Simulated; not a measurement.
# O4F4Sb4, PBE: a self-consistent calculation at fixed positions

Program: an electronic-structure code (development build), plane waves with its own PAW datasets. The cell is strained, with displaced atoms. It was generated, and needn't be a real material.

## Input

Lengths are in Å, energies in eV and positions fractional. Keys for the starting density, mixing and convergence are left out.

```yaml
crystal:
  lattice:
    - [8.877931, -0.024308, 0.051648]
    - [-0.011229, 4.132991, 0.003026]
    - [0.031916, 0.004048, 5.423434]
  atoms:
    - { symbol: O, position: [0.066651, 0.748771, 0.078909] }
    - { symbol: O, position: [0.449864, 0.242291, 0.587413] }
    - { symbol: O, position: [0.549851, 0.704686, 0.396001] }
    - { symbol: O, position: [0.930695, 0.248614, 0.923356] }
    - { symbol: F, position: [0.262463, 0.246651, 0.031739] }
    - { symbol: F, position: [0.237146, 0.761962, 0.558124] }
    - { symbol: F, position: [0.775681, 0.209899, 0.490954] }
    - { symbol: F, position: [0.750003, 0.760643, 0.945824] }
    - { symbol: Sb, position: [0.057647, 0.254876, 0.20625] }
    - { symbol: Sb, position: [0.440211, 0.790975, 0.729394] }
    - { symbol: Sb, position: [0.56609, 0.267435, 0.263675] }
    - { symbol: Sb, position: [0.927958, 0.764369, 0.79547] }
kpoints:
  mp_grid: { grid: [2, 4, 4], shift: [0.5, 0.0, 0.5] }
magnetization:
  spin_polarized: false
scf:
  occupations: { method: fermi_dirac, width: 0.0404 }
  lower_state_search: "off"
hamiltonian:
  pseudopotentials: { kind: paw }
  xc: pbe
basis:
  ecutwfc: 420
```

## Result

- Free energy: -31439.8198 eV per cell, -2619.9850 eV per atom (its zero depends on the PAW datasets)
- Energy extrapolated to zero smearing: -31439.8198 eV per cell
- Valence electrons: 112
- k-points at the start of the run: 16
- Spin: not polarised

Electrons near each atom are the smooth valence density's integral over a sphere (radii in Å: O 0.95, F 0.96, Sb 1.40). The spheres may overlap, only waves up to 11 Å⁻¹ are summed, and the values aren't ionic charges.

| Atom | Electrons |
|---|---|
| O 1 | 5.75 |
| O 2 | 5.73 |
| O 3 | 5.74 |
| O 4 | 5.80 |
| F 5 | 6.69 |
| F 6 | 6.68 |
| F 7 | 6.64 |
| F 8 | 6.83 |
| Sb 9 | 13.30 |
| Sb 10 | 13.12 |
| Sb 11 | 13.12 |
| Sb 12 | 13.71 |

Long-wave Fourier components of the smooth valence density, as its integral over the cell times exp(-iG·r), in electrons:

| h k l | d, Å | Re | Im |
|---|---|---|---|
| 1 0 0 | 8.877 | 0.58 | 1.63 |
| 0 0 1 | 5.423 | 4.56 | 2.23 |
| 1 0 1 | 4.652 | 22.0 | 0.08 |
| 1 0 -1 | 4.604 | 23.8 | -0.04 |
| 2 0 0 | 4.439 | 21.9 | 2.83 |
| 0 1 0 | 4.133 | 3.56 | -0.37 |
| 1 -1 0 | 3.755 | -0.05 | 0.03 |
| 1 1 0 | 3.739 | 1.07 | -0.07 |
| 2 0 1 | 3.455 | -32.1 | -3.69 |
| 2 0 -1 | 3.415 | 34.1 | 3.66 |
| 0 1 1 | 3.290 | -32.5 | 5.60 |
| 0 1 -1 | 3.285 | 31.4 | -5.41 |
| 1 -1 1 | 3.092 | 18.1 | -3.58 |
| 1 1 1 | 3.087 | -19.4 | -2.20 |

This state isn't known to be the ground state.
